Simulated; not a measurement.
# Cr2Ti2C6, r2SCAN: a self-consistent calculation at fixed positions

Program: an electronic-structure code (development build), plane waves with its own PAW datasets. The cell is a known structure type with other elements put in, at an estimated volume. It was generated, and needn't be a real material.

## Input

Lengths are in Å, energies in eV and positions fractional. Keys for the starting density, mixing and convergence are left out.

```yaml
crystal:
  lattice:
    - [2.54596305, 4.40973447, 0.0]
    - [-2.54596305, 4.40973447, 0.0]
    - [-2.54596305, 1.46990849, 4.46746277]
  atoms:
    - { symbol: Cr, position: [0.27616, 0.44768, 0.82848] }
    - { symbol: Cr, position: [0.77616, 0.44768, 0.32848] }
    - { symbol: Ti, position: [0.0, 0.0, 0.0] }
    - { symbol: Ti, position: [0.5, 0.0, 0.5] }
    - { symbol: C, position: [0.1235, 0.1558, 0.1902] }
    - { symbol: C, position: [0.7207, 0.9333, 0.1902] }
    - { symbol: C, position: [0.346, 0.5305, 0.1902] }
    - { symbol: C, position: [0.2207, 0.1558, 0.6902] }
    - { symbol: C, position: [0.846, 0.9333, 0.6902] }
    - { symbol: C, position: [0.6235, 0.5305, 0.6902] }
kpoints:
  mp_grid: { grid: [4, 5, 4], shift: [0.5, 0.0, 0.0] }
magnetization:
  spin_polarized: false
scf:
  occupations: { method: methfessel_paxton, width: 0.0179 }
  lower_state_search: "off"
hamiltonian:
  pseudopotentials: { kind: paw }
  xc: r2scan
basis:
  ecutwfc: 500
```

## Result

- Free energy: -13268.2404 eV per cell, -1326.8240 eV per atom (its zero depends on the PAW datasets)
- Energy extrapolated to zero smearing: -13268.2403 eV per cell
- Valence electrons: 76
- k-points at the start of the run: 40
- Spin: not polarised

Electrons near each atom are the smooth valence density's integral over a sphere (radii in Å: Cr 1.40, Ti 1.40, C 1.06). The spheres may overlap, only waves up to 11 Å⁻¹ are summed, and the values aren't ionic charges.

| Atom | Electrons |
|---|---|
| Cr 1 | 13.68 |
| Cr 2 | 13.68 |
| Ti 3 | 12.75 |
| Ti 4 | 12.75 |
| C 5 | 3.83 |
| C 6 | 3.82 |
| C 7 | 3.82 |
| C 8 | 3.83 |
| C 9 | 3.82 |
| C 10 | 3.82 |

Long-wave Fourier components of the smooth valence density, as its integral over the cell times exp(-iG·r), in electrons:

| h k l | d, Å | Re | Im |
|---|---|---|---|
| 1 0 -1 | 3.684 | -0.07 | -8.08 |
| 1 1 1 | 3.684 | -0.08 | 8.08 |
| 0 1 0 | 3.684 | -0.08 | -8.09 |
| 0 1 2 | 2.668 | 24.8 | -11.3 |
| 1 0 1 | 2.668 | 24.8 | -11.3 |
| 1 1 -1 | 2.668 | 24.8 | 11.3 |
| 1 2 1 | 2.546 | 23.9 | 0.00 |
| 1 -1 -1 | 2.546 | 23.9 | 0.00 |
| 2 1 0 | 2.546 | 23.9 | 0.00 |
| 0 0 2 | 2.234 | -3.70 | 6.03 |
| 1 2 0 | 2.212 | -6.34 | 2.49 |
| 1 2 2 | 2.212 | 6.34 | 2.50 |
| 1 -1 0 | 2.212 | 6.34 | 2.48 |
| 1 -1 -2 | 2.212 | -6.33 | 2.49 |

This state isn't known to be the ground state.
